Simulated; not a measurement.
# PdO5Cd2Hg2, r2SCAN +U: a self-consistent calculation at fixed positions

Program: an electronic-structure code (development build), plane waves with its own PAW datasets. The cell is a stack of two films. It was generated, and needn't be a real material.

## Input

Lengths are in Å, energies in eV and positions fractional. Keys for the starting density, mixing and convergence are left out.

```yaml
crystal:
  lattice:
    - [3.144304, -0.059721, 0.025578]
    - [0.102522, -5.340954, 0.030474]
    - [0.082729, -0.057416, 10.471737]
  atoms:
    - { symbol: Pd, position: [0.921314, 0.548567, 0.191817] }
    - { symbol: O, position: [0.406019, 0.004174, 0.064085] }
    - { symbol: Cd, position: [0.25161, 0.759403, 0.362786] }
    - { symbol: Cd, position: [0.762119, 0.84837, 0.677464] }
    - { symbol: Hg, position: [0.704502, 0.303192, 0.350333] }
    - { symbol: Hg, position: [0.255194, 0.292731, 0.688775] }
    - { symbol: O, position: [0.27718, 0.980734, 0.569057] }
    - { symbol: O, position: [0.704512, 0.991768, 0.897458] }
    - { symbol: O, position: [0.712018, 0.615499, 0.458717] }
    - { symbol: O, position: [0.222948, 0.554911, 0.774473] }
kpoints:
  mp_grid: { grid: [6, 4, 2], shift: [0.5, 0.5, 0.5] }
magnetization:
  spin_polarized: true
scf:
  occupations: { method: cold, width: 0.152 }
hamiltonian:
  pseudopotentials: { kind: paw }
  xc: r2scan
  hubbard:
    projectors: all-electron-ortho-atomic
    sites: [{ species: Pd, l: d, u_eff: 1.23 }]
basis:
  ecutwfc: 500
```

## Result

- Free energy: -54000.9203 eV per cell, -5400.0920 eV per atom (its zero depends on the PAW datasets)
- Energy extrapolated to zero smearing: -54000.9216 eV per cell
- Valence electrons: 128
- k-points at the start of the run: 24
- Spin: collinear
- Total spin moment of the cell: about 3.4 μB

Electrons near each atom are the smooth valence density's integral over a sphere (radii in Å: Pd 1.40, O 0.95, Cd 1.40, Hg 1.40). The spheres may overlap, only waves up to 11 Å⁻¹ are summed, and the values aren't ionic charges. The spin moments are the program's own, from other spheres that don't overlap.

| Atom | Electrons | Spin moment, μB |
|---|---|---|
| Pd 1 | 17.51 | 0.01 |
| O 2 | 5.14 | 1.44 |
| Cd 3 | 19.23 | 0.00 |
| Cd 4 | 18.93 | 0.02 |
| Hg 5 | 18.96 | 0.01 |
| Hg 6 | 19.49 | 0.02 |
| O 7 | 5.70 | 0.04 |
| O 8 | 5.18 | 1.39 |
| O 9 | 5.77 | 0.02 |
| O 10 | 5.88 | 0.10 |

Eigenvalues of the Hubbard occupation matrices (spin up; spin down):

- Pd 1 4d: 0.90 0.96 0.98 0.99 0.99; 0.91 0.96 0.97 0.99 0.99

Long-wave Fourier components of the smooth valence density, as its integral over the cell times exp(-iG·r), in electrons:

| h k l | d, Å | Re | Im |
|---|---|---|---|
| 0 0 1 | 10.470 | -33.2 | -3.20 |
| 0 1 0 | 5.338 | -6.83 | 10.1 |
| 0 0 2 | 5.235 | -33.4 | -0.98 |
| 0 1 1 | 4.776 | 7.40 | 16.9 |
| 0 1 -1 | 4.735 | -3.20 | -25.0 |
| 0 1 2 | 3.758 | 16.3 | -2.54 |
| 0 1 -2 | 3.718 | 18.7 | 8.32 |
| 0 0 3 | 3.490 | 34.3 | -17.4 |
| 1 0 0 | 3.142 | 1.48 | 2.36 |
| 1 0 1 | 3.023 | 11.2 | -2.24 |
| 1 0 -1 | 2.997 | -4.99 | 7.30 |
| 0 1 3 | 2.936 | 15.9 | -0.44 |
| 0 1 -3 | 2.907 | 12.4 | -11.6 |
| 1 1 0 | 2.754 | -13.4 | 5.79 |

This state isn't known to be the ground state.
